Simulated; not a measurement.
# HgAg2I4, PBE: a self-consistent calculation at fixed positions

Program: an electronic-structure code (development build), plane waves with its own PAW datasets. The cell is strained, with displaced atoms. It was generated, and needn't be a real material.

## Input

Lengths are in Å, energies in eV and positions fractional. Keys for the starting density, mixing and convergence are left out.

```yaml
crystal:
  lattice:
    - [6.265152, 0.044467, -0.20734]
    - [0.044467, 6.31118, 0.041597]
    - [-0.20734, 0.041597, 6.408369]
  atoms:
    - { symbol: Hg, position: [0.99575, 0.005813, 0.002378] }
    - { symbol: Ag, position: [0.004085, 0.498467, 0.486872] }
    - { symbol: Ag, position: [0.485213, 0.993473, 0.511017] }
    - { symbol: I, position: [0.276949, 0.270048, 0.218987] }
    - { symbol: I, position: [0.273891, 0.731905, 0.773979] }
    - { symbol: I, position: [0.71581, 0.721927, 0.224855] }
    - { symbol: I, position: [0.734146, 0.284062, 0.760634] }
kpoints:
  mp_grid: { grid: [3, 3, 3], shift: [0.5, 0.0, 0.5] }
magnetization:
  spin_polarized: false
scf:
  occupations: { method: fermi_dirac }
  lower_state_search: "off"
hamiltonian:
  pseudopotentials: { kind: paw }
  xc: pbe
basis:
  ecutwfc: 420
```

## Result

- Free energy: -59047.9994 eV per cell, -8435.4285 eV per atom (its zero depends on the PAW datasets)
- Energy extrapolated to zero smearing: -59047.9992 eV per cell
- Valence electrons: 126
- k-points at the start of the run: 14
- Spin: not polarised

Electrons near each atom are the smooth valence density's integral over a sphere (radii in Å: Hg 1.40, Ag 1.40, I 1.40). The spheres may overlap, only waves up to 11 Å⁻¹ are summed, and the values aren't ionic charges.

| Atom | Electrons |
|---|---|
| Hg 1 | 18.52 |
| Ag 2 | 17.99 |
| Ag 3 | 17.99 |
| I 4 | 15.10 |
| I 5 | 15.09 |
| I 6 | 15.08 |
| I 7 | 15.09 |

Long-wave Fourier components of the smooth valence density, as its integral over the cell times exp(-iG·r), in electrons:

| h k l | d, Å | Re | Im |
|---|---|---|---|
| 0 0 1 | 6.398 | -8.04 | -0.22 |
| 0 1 0 | 6.310 | 8.36 | 0.04 |
| 1 0 0 | 6.255 | 8.38 | -1.57 |
| 1 0 -1 | 4.627 | 14.8 | 1.62 |
| 0 1 1 | 4.524 | 14.6 | 1.31 |
| 1 1 0 | 4.476 | -13.7 | -5.15 |
| 0 1 -1 | 4.462 | 14.8 | -2.22 |
| 1 -1 0 | 4.410 | -14.2 | 0.03 |
| 1 0 1 | 4.333 | 14.1 | -0.20 |
| 1 1 -1 | 3.733 | 40.9 | -44.2 |
| 1 -1 -1 | 3.729 | 44.3 | 47.4 |
| 1 1 1 | 3.605 | 41.8 | 45.8 |
| 1 -1 1 | 3.540 | 44.3 | -43.1 |
| 0 0 2 | 3.199 | -1.42 | -2.81 |

This state isn't known to be the ground state.
